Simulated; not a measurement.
# Be4Cd2S8, PBE: a self-consistent calculation at fixed positions

Program: an electronic-structure code (development build), plane waves with its own PAW datasets. The cell is a known structure type with other elements put in, then strained and with its atoms displaced. It was generated, and needn't be a real material.

## Input

Lengths are in Å, energies in eV and positions fractional. Keys for the starting density, mixing and convergence are left out.

```yaml
crystal:
  lattice:
    - [0.002009, 4.958288, 5.078283]
    - [4.950392, -0.007, 5.087293]
    - [4.878211, 4.895116, 0.065181]
  atoms:
    - { symbol: Be, position: [0.009929, 0.985001, 0.999977] }
    - { symbol: Be, position: [0.512847, 0.988142, 0.987038] }
    - { symbol: Be, position: [0.982421, 0.993893, 0.50345] }
    - { symbol: Be, position: [0.00334, 0.512111, 0.999242] }
    - { symbol: Cd, position: [0.38351, 0.374391, 0.37867] }
    - { symbol: Cd, position: [0.599459, 0.647634, 0.650253] }
    - { symbol: S, position: [0.234686, 0.206222, 0.256201] }
    - { symbol: S, position: [0.212443, 0.773481, 0.762272] }
    - { symbol: S, position: [0.237362, 0.209249, 0.810395] }
    - { symbol: S, position: [0.778154, 0.199684, 0.756708] }
    - { symbol: S, position: [0.810458, 0.230993, 0.236643] }
    - { symbol: S, position: [0.767116, 0.772178, 0.757381] }
    - { symbol: S, position: [0.229714, 0.808189, 0.243086] }
    - { symbol: S, position: [0.775079, 0.760515, 0.183447] }
kpoints:
  mp_grid: { grid: [3, 3, 3], shift: [0.0, 0.0, 0.0] }
magnetization:
  spin_polarized: false
scf:
  occupations: { method: fermi_dirac }
  lower_state_search: "off"
hamiltonian:
  pseudopotentials: { kind: paw }
  xc: pbe
basis:
  ecutwfc: 420
```

## Result

- Free energy: -24099.6661 eV per cell, -1721.4047 eV per atom (its zero depends on the PAW datasets)
- Energy extrapolated to zero smearing: -24099.5053 eV per cell
- Valence electrons: 96
- k-points at the start of the run: 14
- Spin: not polarised

Electrons near each atom are the smooth valence density's integral over a sphere (radii in Å: Be 1.31, Cd 1.40, S 1.32). The spheres may overlap, only waves up to 11 Å⁻¹ are summed, and the values aren't ionic charges.

| Atom | Electrons |
|---|---|
| Be 1 | 1.95 |
| Be 2 | 1.95 |
| Be 3 | 2.14 |
| Be 4 | 1.82 |
| Cd 5 | 18.84 |
| Cd 6 | 19.01 |
| S 7 | 5.21 |
| S 8 | 5.44 |
| S 9 | 5.30 |
| S 10 | 5.25 |
| S 11 | 5.31 |
| S 12 | 5.45 |
| S 13 | 5.32 |
| S 14 | 5.31 |

Long-wave Fourier components of the smooth valence density, as its integral over the cell times exp(-iG·r), in electrons:

| h k l | d, Å | Re | Im |
|---|---|---|---|
| 0 1 0 | 5.766 | -12.2 | 2.18 |
| 1 1 1 | 5.753 | 16.5 | -2.83 |
| 1 0 0 | 5.752 | -18.2 | -1.58 |
| 0 0 1 | 5.654 | -15.4 | 2.35 |
| 1 1 0 | 5.050 | 1.63 | -1.85 |
| 1 0 1 | 4.930 | 0.95 | -0.37 |
| 0 1 1 | 4.912 | -4.99 | 1.80 |
| 1 2 1 | 3.548 | -30.4 | 4.43 |
| 2 1 1 | 3.548 | -30.4 | 0.79 |
| 0 1 -1 | 3.507 | 30.7 | 1.05 |
| 1 -1 0 | 3.505 | 29.9 | 2.55 |
| 1 0 -1 | 3.495 | 29.8 | 5.00 |
| 1 1 2 | 3.455 | -29.5 | 6.99 |
| 2 2 1 | 3.049 | 19.2 | -1.95 |

This state isn't known to be the ground state.
